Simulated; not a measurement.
# HGeSrGa, RPBE: a self-consistent calculation at fixed positions

Program: an electronic-structure code (development build), plane waves with its own PAW datasets. The cell is a known structure type with other elements put in, at an estimated volume, with no exact symmetry. It was generated, and needn't be a real material.

## Input

Lengths are in Å, energies in eV and positions fractional. Keys for the starting density, mixing and convergence are left out.

```yaml
crystal:
  lattice:
    - [2.20501757, 3.72807775, 0.0178669]
    - [-2.13500844, 3.68765698, 0.03590373]
    - [-0.02130576, 0.03667241, 5.16335899]
  atoms:
    - { symbol: H, position: [0.753122, 0.612024, 0.867287] }
    - { symbol: Ge, position: [0.346127, 0.317496, 0.407981] }
    - { symbol: Sr, position: [0.014895, 0.97323, 0.985358] }
    - { symbol: Ga, position: [0.642782, 0.730734, 0.577788] }
kpoints:
  mp_grid: { grid: [5, 5, 4], shift: [0.5, 0.0, 0.0] }
magnetization:
  spin_polarized: false
scf:
  occupations: { method: fermi_dirac, width: 0.0214 }
  lower_state_search: "off"
hamiltonian:
  pseudopotentials: { kind: paw }
  xc: rpbe
basis:
  ecutwfc: 420
```

## Result

- Free energy: -11657.4756 eV per cell, -2914.3689 eV per atom (its zero depends on the PAW datasets)
- Energy extrapolated to zero smearing: -11657.4756 eV per cell
- Valence electrons: 38
- k-points at the start of the run: 51
- Spin: not polarised

Electrons near each atom are the smooth valence density's integral over a sphere (radii in Å: H 0.66, Ge 1.40, Sr 1.40, Ga 1.40). The spheres may overlap, only waves up to 11 Å⁻¹ are summed, and the values aren't ionic charges.

| Atom | Electrons |
|---|---|
| H 1 | 0.72 |
| Ge 2 | 12.92 |
| Sr 3 | 8.04 |
| Ga 4 | 12.22 |

Long-wave Fourier components of the smooth valence density, as its integral over the cell times exp(-iG·r), in electrons:

| h k l | d, Å | Re | Im |
|---|---|---|---|
| 0 0 1 | 5.163 | -12.3 | -0.06 |
| 1 0 0 | 3.776 | -6.74 | -0.80 |
| 0 1 0 | 3.715 | -0.70 | 1.55 |
| 1 1 0 | 3.707 | -7.50 | 1.95 |
| 1 0 -1 | 3.048 | 22.6 | -0.34 |
| 1 0 1 | 3.048 | 6.08 | 1.28 |
| 0 1 1 | 3.036 | -1.03 | 2.23 |
| 1 1 1 | 3.032 | 22.1 | -1.40 |
| 0 1 -1 | 2.995 | 17.9 | -1.19 |
| 1 1 -1 | 2.991 | 6.05 | -1.04 |
| 0 0 2 | 2.581 | 11.8 | 2.45 |
| 1 -1 0 | 2.170 | 16.9 | 1.33 |
| 2 1 0 | 2.165 | 18.2 | -1.65 |
| 0 1 2 | 2.134 | 12.9 | -0.38 |

This state isn't known to be the ground state.
